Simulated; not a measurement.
# Tb2Sb2, PBE: a self-consistent calculation at fixed positions

Program: an electronic-structure code (development build), plane waves with its own PAW datasets. The cell matches entry 1537716 of the Crystallography Open Database, at 1.039 times its volume per atom.

## Input

Lengths are in Å, energies in eV and positions fractional. Keys for the starting density, mixing and convergence are left out.

```yaml
crystal:
  lattice:
    - [3.12454535, 6.2490907, 3.12454535]
    - [3.12454535, 0.0, 3.12454535]
    - [-3.12454535, 0.0, 3.12454535]
  atoms:
    - { symbol: Tb, position: [0.0, 0.5, 0.5], spin: 6.0 }
    - { symbol: Tb, position: [0.5, 0.5, 0.0], spin: -6.0 }
    - { symbol: Sb, position: [0.0, 0.0, 0.0] }
    - { symbol: Sb, position: [0.5, 0.0, 0.5] }
kpoints:
  mp_grid: { grid: [3, 5, 4], shift: [0.0, 0.0, 0.5] }
magnetization:
  spin_polarized: true
scf:
  occupations: { method: fermi_dirac, width: 0.0201 }
hamiltonian:
  pseudopotentials: { kind: paw }
  xc: pbe
basis:
  ecutwfc: 420
```

## Result

- Free energy: -32860.9561 eV per cell, -8215.2390 eV per atom (its zero depends on the PAW datasets)
- Energy extrapolated to zero smearing: -32860.9560 eV per cell
- Valence electrons: 68
- k-points at the start of the run: 16
- Spin: collinear
- Total spin moment of the cell: about 0.0 μB

Electrons near each atom are the smooth valence density's integral over a sphere (radii in Å: Tb 1.40, Sb 1.40). The spheres may overlap, only waves up to 11 Å⁻¹ are summed, and the values aren't ionic charges. The spin moments are the program's own, from other spheres that don't overlap.

| Atom | Electrons | Spin moment, μB |
|---|---|---|
| Tb 1 | 16.69 | 5.84 |
| Tb 2 | 16.69 | -5.84 |
| Sb 3 | 13.29 | -0.01 |
| Sb 4 | 13.29 | 0.01 |

Long-wave Fourier components of the smooth valence density, as its integral over the cell times exp(-iG·r), in electrons:

| h k l | d, Å | Re | Im |
|---|---|---|---|
| 0 1 0 | 3.608 | -5.52 | 0.00 |
| 1 0 1 | 3.608 | -5.53 | 0.00 |
| 1 0 -1 | 3.608 | -5.53 | 0.00 |
| 2 1 0 | 3.608 | -5.52 | 0.00 |
| 1 1 1 | 3.124 | 42.1 | 0.00 |
| 1 1 -1 | 3.124 | 42.1 | 0.00 |
| 2 0 0 | 3.124 | 42.1 | 0.00 |
| 0 0 2 | 2.209 | 30.4 | 0.00 |
| 1 -1 1 | 2.209 | 30.4 | 0.00 |
| 1 -1 -1 | 2.209 | 30.4 | 0.00 |
| 2 2 0 | 2.209 | 30.4 | 0.00 |
| 3 1 1 | 2.209 | 30.4 | 0.00 |
| 3 1 -1 | 2.209 | 30.4 | 0.00 |
| 0 1 2 | 1.884 | -3.39 | 0.00 |

This state isn't known to be the ground state. An open f shell has many self-consistent states, and a run often ends in a higher one.
